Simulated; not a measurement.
# ZrB, PBE: a self-consistent calculation at fixed positions

Program: an electronic-structure code (development build), plane waves with its own PAW datasets. The cell matches entry 9008776 of the Crystallography Open Database, at 1.027 times its volume per atom.

## Input

Lengths are in Å, energies in eV and positions fractional. Keys for the starting density, mixing and convergence are left out.

```yaml
crystal:
  lattice:
    - [0.0, 2.345547, 2.345547]
    - [2.345547, 0.0, 2.345547]
    - [2.345547, 2.345547, 0.0]
  atoms:
    - { symbol: Zr, position: [0.0, 0.0, 0.0] }
    - { symbol: B, position: [0.5, 0.5, 0.5] }
kpoints:
  mp_grid: { grid: [7, 7, 7], shift: [0.0, 0.0, 0.0] }
magnetization:
  spin_polarized: false
scf:
  occupations: { method: gaussian, width: 0.0811 }
  lower_state_search: "off"
hamiltonian:
  pseudopotentials: { kind: paw }
  xc: pbe
basis:
  ecutwfc: 420
```

## Result

- Free energy: -4340.2382 eV per cell, -2170.1191 eV per atom (its zero depends on the PAW datasets)
- Energy extrapolated to zero smearing: -4340.2347 eV per cell
- Valence electrons: 15
- k-points at the start of the run: 20
- Spin: not polarised

Electrons near each atom are the smooth valence density's integral over a sphere (radii in Å: Zr 1.40, B 1.15). The spheres may overlap, only waves up to 11 Å⁻¹ are summed, and the values aren't ionic charges.

| Atom | Electrons |
|---|---|
| Zr 1 | 10.46 |
| B 2 | 3.00 |

Long-wave Fourier components of the smooth valence density, as its integral over the cell times exp(-iG·r), in electrons:

| h k l | d, Å | Re | Im |
|---|---|---|---|
| 0 0 1 | 2.708 | 4.03 | 0.00 |
| 0 1 0 | 2.708 | 4.03 | 0.00 |
| 1 0 0 | 2.708 | 4.03 | 0.00 |
| 1 1 1 | 2.708 | 4.03 | 0.00 |
| 0 1 1 | 2.345 | 5.06 | 0.00 |
| 1 0 1 | 2.345 | 5.06 | 0.00 |
| 1 1 0 | 2.345 | 5.06 | 0.00 |
| 0 1 -1 | 1.659 | 2.17 | 0.00 |
| 1 0 -1 | 1.659 | 2.17 | 0.00 |
| 1 1 2 | 1.659 | 2.17 | 0.00 |
| 1 -1 0 | 1.659 | 2.17 | 0.00 |
| 1 2 1 | 1.659 | 2.17 | 0.00 |
| 2 1 1 | 1.659 | 2.17 | 0.00 |
| 0 1 2 | 1.414 | 1.13 | 0.00 |

This state isn't known to be the ground state.
